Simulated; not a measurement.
# CeSi3Pd, r2SCAN: a self-consistent calculation at fixed positions

Program: an electronic-structure code (development build), plane waves with its own PAW datasets. The cell is a crystal's, with a point defect. It was generated, and needn't be a real material.

## Input

Lengths are in Å, energies in eV and positions fractional. Keys for the starting density, mixing and convergence are left out.

```yaml
crystal:
  lattice:
    - [0.113542, 4.484554, -0.046589]
    - [4.49044, 0.113542, -0.026732]
    - [2.335973, 2.358274, -5.582374]
  atoms:
    - { symbol: Ce, position: [0.629231, 0.597971, 0.762545] }
    - { symbol: Si, position: [0.745734, 0.271226, 0.467144] }
    - { symbol: Si, position: [0.285662, 0.781835, 0.482199] }
    - { symbol: Pd, position: [0.998318, 0.990039, 0.999799] }
    - { symbol: Si, position: [0.410589, 0.41001, 0.219744] }
kpoints:
  mp_grid: { grid: [5, 4, 3], shift: [0.0, 0.5, 0.5] }
magnetization:
  spin_polarized: false
scf:
  occupations: { method: fermi_dirac }
  lower_state_search: "off"
hamiltonian:
  pseudopotentials: { kind: paw }
  xc: r2scan
basis:
  ecutwfc: 500
```

## Result

- Free energy: -15489.4326 eV per cell, -3097.8865 eV per atom (its zero depends on the PAW datasets)
- Energy extrapolated to zero smearing: -15489.3371 eV per cell
- Valence electrons: 42
- k-points at the start of the run: 30
- Spin: not polarised

Electrons near each atom are the smooth valence density's integral over a sphere (radii in Å: Ce 1.40, Si 1.40, Pd 1.40). The spheres may overlap, only waves up to 11 Å⁻¹ are summed, and the values aren't ionic charges.

| Atom | Electrons |
|---|---|
| Ce 1 | 9.56 |
| Si 2 | 3.16 |
| Si 3 | 3.16 |
| Pd 4 | 16.99 |
| Si 5 | 3.28 |

Long-wave Fourier components of the smooth valence density, as its integral over the cell times exp(-iG·r), in electrons:

| h k l | d, Å | Re | Im |
|---|---|---|---|
| 0 0 1 | 5.545 | 11.5 | 5.27 |
| 1 0 1 | 4.184 | 8.13 | -2.75 |
| 0 1 1 | 4.175 | 7.99 | -3.01 |
| 0 1 0 | 4.142 | 6.91 | 3.85 |
| 1 0 0 | 4.124 | 7.19 | 4.19 |
| 1 1 1 | 3.253 | 16.3 | 1.19 |
| 1 -1 0 | 3.093 | 15.6 | -1.73 |
| 1 0 2 | 2.880 | 13.7 | -2.47 |
| 0 1 2 | 2.869 | 14.9 | -1.26 |
| 0 1 -1 | 2.837 | 13.5 | 3.25 |
| 1 1 2 | 2.834 | 12.8 | 4.08 |
| 1 0 -1 | 2.823 | 14.2 | 2.18 |
| 1 1 0 | 2.778 | 13.4 | -2.73 |
| 0 0 2 | 2.772 | 8.06 | 0.53 |

This state isn't known to be the ground state.
